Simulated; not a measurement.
# Pb2Tl4Sc2S8, PBE: a self-consistent calculation at fixed positions

Program: an electronic-structure code (development build), plane waves with its own PAW datasets. The cell is a known structure type with other elements put in, then strained and with its atoms displaced. It was generated, and needn't be a real material.

## Input

Lengths are in Å, energies in eV and positions fractional. Keys for the starting density, mixing and convergence are left out.

```yaml
crystal:
  lattice:
    - [0.080525, 8.179803, -0.052183]
    - [7.530018, -4.014146, -0.035492]
    - [2.214283, 0.06218, -6.352314]
  atoms:
    - { symbol: Pb, position: [0.624187, 0.9971, 0.751991] }
    - { symbol: Pb, position: [0.378993, 0.998927, 0.267589] }
    - { symbol: Tl, position: [0.629585, 0.503988, 0.76385] }
    - { symbol: Tl, position: [0.136717, 0.508137, 0.732368] }
    - { symbol: Tl, position: [0.380487, 0.508069, 0.223057] }
    - { symbol: Tl, position: [0.870471, 0.486916, 0.276526] }
    - { symbol: Sc, position: [0.121748, 0.997797, 0.743538] }
    - { symbol: Sc, position: [0.873062, 0.000922, 0.242078] }
    - { symbol: S, position: [0.194833, 0.181841, 0.998943] }
    - { symbol: S, position: [0.002615, 0.807951, 0.509811] }
    - { symbol: S, position: [0.807797, 0.810743, 0.000194] }
    - { symbol: S, position: [0.995266, 0.193958, 0.489946] }
    - { symbol: S, position: [0.444692, 0.220846, 0.536625] }
    - { symbol: S, position: [0.240156, 0.783723, 0.96513] }
    - { symbol: S, position: [0.54479, 0.77681, 0.48398] }
    - { symbol: S, position: [0.777413, 0.214652, 0.039663] }
kpoints:
  mp_grid: { grid: [3, 3, 3], shift: [0.0, 0.0, 0.0] }
magnetization:
  spin_polarized: false
scf:
  occupations: { method: fermi_dirac }
  lower_state_search: "off"
hamiltonian:
  pseudopotentials: { kind: paw }
  xc: pbe
basis:
  ecutwfc: 420
```

## Result

- Free energy: -81090.6072 eV per cell, -5068.1629 eV per atom (its zero depends on the PAW datasets)
- Energy extrapolated to zero smearing: -81090.5012 eV per cell
- Valence electrons: 150
- k-points at the start of the run: 14
- Spin: not polarised

Electrons near each atom are the smooth valence density's integral over a sphere (radii in Å: Pb 1.40, Tl 1.40, Sc 1.40, S 1.32). The spheres may overlap, only waves up to 11 Å⁻¹ are summed, and the values aren't ionic charges.

| Atom | Electrons |
|---|---|
| Pb 1 | 11.88 |
| Pb 2 | 11.86 |
| Tl 3 | 11.17 |
| Tl 4 | 11.16 |
| Tl 5 | 11.16 |
| Tl 6 | 11.16 |
| Sc 7 | 9.69 |
| Sc 8 | 9.70 |
| S 9 | 5.29 |
| S 10 | 5.31 |
| S 11 | 5.32 |
| S 12 | 5.29 |
| S 13 | 5.28 |
| S 14 | 5.25 |
| S 15 | 5.28 |
| S 16 | 5.30 |

Long-wave Fourier components of the smooth valence density, as its integral over the cell times exp(-iG·r), in electrons:

| h k l | d, Å | Re | Im |
|---|---|---|---|
| 1 0 0 | 7.138 | 0.79 | 0.19 |
| 0 1 0 | 7.128 | 10.3 | 0.96 |
| 1 -1 0 | 7.050 | 1.31 | 1.62 |
| 0 0 1 | 6.334 | -1.35 | 0.80 |
| 0 1 1 | 5.803 | -2.62 | 0.16 |
| 1 0 1 | 5.226 | 1.34 | 0.37 |
| 1 -1 -1 | 5.125 | 0.78 | 1.12 |
| 1 -1 1 | 4.384 | 1.52 | 3.46 |
| 1 0 -1 | 4.365 | 0.02 | 0.86 |
| 1 1 0 | 4.135 | 0.44 | -1.25 |
| 0 1 -1 | 4.099 | 2.13 | 0.24 |
| 2 -1 0 | 4.089 | -0.88 | 0.09 |
| 1 -2 0 | 4.083 | -0.33 | -0.58 |
| 1 1 1 | 4.063 | 1.19 | 0.80 |

This state isn't known to be the ground state.
